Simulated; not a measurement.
# Lu4S4Pt4, r2SCAN: a self-consistent calculation at fixed positions

Program: an electronic-structure code (development build), plane waves with its own PAW datasets. The cell is a known structure type with other elements put in, at an estimated volume. It was generated, and needn't be a real material.

## Input

Lengths are in Å, energies in eV and positions fractional. Keys for the starting density, mixing and convergence are left out.

```yaml
crystal:
  lattice:
    - [6.878039, 0.0, 0.0]
    - [0.0, 4.116262, 0.0]
    - [0.0, 0.0, 8.451329]
  atoms:
    - { symbol: Lu, position: [0.03837, 0.25, 0.82488] }
    - { symbol: Lu, position: [0.46163, 0.75, 0.32488] }
    - { symbol: Lu, position: [0.53837, 0.25, 0.67512] }
    - { symbol: Lu, position: [0.96163, 0.75, 0.17512] }
    - { symbol: S, position: [0.14215, 0.25, 0.44103] }
    - { symbol: S, position: [0.35785, 0.75, 0.94103] }
    - { symbol: S, position: [0.64215, 0.25, 0.05897] }
    - { symbol: S, position: [0.85785, 0.75, 0.55897] }
    - { symbol: Pt, position: [0.74589, 0.25, 0.36541] }
    - { symbol: Pt, position: [0.75411, 0.75, 0.86541] }
    - { symbol: Pt, position: [0.24589, 0.25, 0.13459] }
    - { symbol: Pt, position: [0.25411, 0.75, 0.63459] }
kpoints:
  mp_grid: { grid: [3, 5, 2], shift: [0.0, 0.0, 0.0] }
magnetization:
  spin_polarized: false
scf:
  occupations: { method: fermi_dirac, width: 0.0239 }
  lower_state_search: "off"
hamiltonian:
  pseudopotentials: { kind: paw }
  xc: r2scan
total_charge: 2
basis:
  ecutwfc: 500
```

## Result

- Free energy: -112785.6689 eV per cell, -9398.8057 eV per atom (its zero depends on the PAW datasets)
- Energy extrapolated to zero smearing: -112785.6584 eV per cell
- Valence electrons: 194
- k-points at the start of the run: 12
- Spin: not polarised

Electrons near each atom are the smooth valence density's integral over a sphere (radii in Å: Lu 1.40, S 1.32, Pt 1.40). The spheres may overlap, only waves up to 11 Å⁻¹ are summed, and the values aren't ionic charges.

| Atom | Electrons |
|---|---|
| Lu 1 | 22.69 |
| Lu 2 | 22.69 |
| Lu 3 | 22.69 |
| Lu 4 | 22.69 |
| S 5 | 5.12 |
| S 6 | 5.12 |
| S 7 | 5.12 |
| S 8 | 5.12 |
| Pt 9 | 16.93 |
| Pt 10 | 16.93 |
| Pt 11 | 16.93 |
| Pt 12 | 16.93 |

Long-wave Fourier components of the smooth valence density, as its integral over the cell times exp(-iG·r), in electrons:

| h k l | d, Å | Re | Im |
|---|---|---|---|
| 1 0 1 | 5.335 | 28.5 | 0.00 |
| 1 0 -1 | 5.335 | 28.5 | 0.00 |
| 0 0 2 | 4.226 | -42.4 | 0.00 |
| 0 1 1 | 3.701 | 24.3 | 0.00 |
| 0 1 -1 | 3.701 | -24.3 | 0.00 |
| 1 0 2 | 3.600 | -28.5 | 0.00 |
| 1 0 -2 | 3.600 | 28.5 | 0.00 |
| 2 0 0 | 3.439 | 13.8 | 0.00 |
| 1 1 1 | 3.259 | -30.2 | 0.00 |
| 1 1 -1 | 3.259 | -30.2 | 0.00 |
| 1 -1 1 | 3.259 | 30.2 | 0.00 |
| 1 -1 -1 | 3.259 | 30.2 | 0.00 |
| 2 0 1 | 3.185 | 23.2 | 0.00 |
| 2 0 -1 | 3.185 | -23.2 | 0.00 |

This state isn't known to be the ground state.
